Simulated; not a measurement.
# Te4Ca4Li4, r2SCAN: a self-consistent calculation at fixed positions

Program: an electronic-structure code (development build), plane waves with its own PAW datasets. The cell is a known structure type with other elements put in, then strained and with its atoms displaced. It was generated, and needn't be a real material.

## Input

Lengths are in Å, energies in eV and positions fractional. Keys for the starting density, mixing and convergence are left out.

```yaml
crystal:
  lattice:
    - [8.054478, 0.347832, 0.038718]
    - [0.207801, 4.853165, 0.094997]
    - [0.042049, 0.172696, 8.678658]
  atoms:
    - { symbol: Te, position: [0.263908, 0.233727, 0.889121] }
    - { symbol: Te, position: [0.259388, 0.779393, 0.386281] }
    - { symbol: Te, position: [0.74648, 0.243444, 0.588667] }
    - { symbol: Te, position: [0.746018, 0.726489, 0.095315] }
    - { symbol: Ca, position: [0.003745, 0.273596, 0.193849] }
    - { symbol: Ca, position: [0.485992, 0.761329, 0.674884] }
    - { symbol: Ca, position: [0.523873, 0.26406, 0.296411] }
    - { symbol: Ca, position: [0.977262, 0.755744, 0.809236] }
    - { symbol: Li, position: [0.140106, 0.276908, 0.566342] }
    - { symbol: Li, position: [0.333226, 0.745309, 0.077825] }
    - { symbol: Li, position: [0.651403, 0.218194, 0.928996] }
    - { symbol: Li, position: [0.858265, 0.770144, 0.433347] }
kpoints:
  mp_grid: { grid: [3, 4, 2], shift: [0.5, 0.0, 0.5] }
magnetization:
  spin_polarized: false
scf:
  occupations: { method: cold, width: 0.0364 }
  lower_state_search: "off"
hamiltonian:
  pseudopotentials: { kind: paw }
  xc: r2scan
basis:
  ecutwfc: 500
```

## Result

- Free energy: -36097.5968 eV per cell, -3008.1331 eV per atom (its zero depends on the PAW datasets)
- Energy extrapolated to zero smearing: -36097.5969 eV per cell
- Valence electrons: 116
- k-points at the start of the run: 12
- Spin: not polarised

Electrons near each atom are the smooth valence density's integral over a sphere (radii in Å: Te 1.40, Ca 1.40, Li 1.40). The spheres may overlap, only waves up to 11 Å⁻¹ are summed, and the values aren't ionic charges.

| Atom | Electrons |
|---|---|
| Te 1 | 14.13 |
| Te 2 | 14.16 |
| Te 3 | 14.15 |
| Te 4 | 14.17 |
| Ca 5 | 8.39 |
| Ca 6 | 8.37 |
| Ca 7 | 8.39 |
| Ca 8 | 8.37 |
| Li 9 | 2.48 |
| Li 10 | 2.56 |
| Li 11 | 2.53 |
| Li 12 | 2.54 |

Long-wave Fourier components of the smooth valence density, as its integral over the cell times exp(-iG·r), in electrons:

| h k l | d, Å | Re | Im |
|---|---|---|---|
| 0 0 1 | 8.673 | -0.60 | -1.52 |
| 1 0 0 | 8.032 | -2.30 | 1.59 |
| 1 0 1 | 5.914 | 6.80 | -0.08 |
| 1 0 -1 | 5.872 | 5.78 | -0.35 |
| 0 1 0 | 4.837 | 1.62 | -0.08 |
| 0 0 2 | 4.337 | -1.49 | 0.02 |
| 1 1 0 | 4.310 | -0.46 | -3.48 |
| 0 1 1 | 4.296 | 3.63 | 3.73 |
| 0 1 -1 | 4.156 | -8.56 | -1.97 |
| 2 0 0 | 4.016 | -22.4 | 2.92 |
| 1 -1 0 | 3.995 | -1.99 | -4.17 |
| 1 1 1 | 3.920 | -35.0 | -2.60 |
| 1 0 2 | 3.827 | 35.4 | 5.13 |
| 1 0 -2 | 3.805 | -36.4 | 3.92 |

This state isn't known to be the ground state.
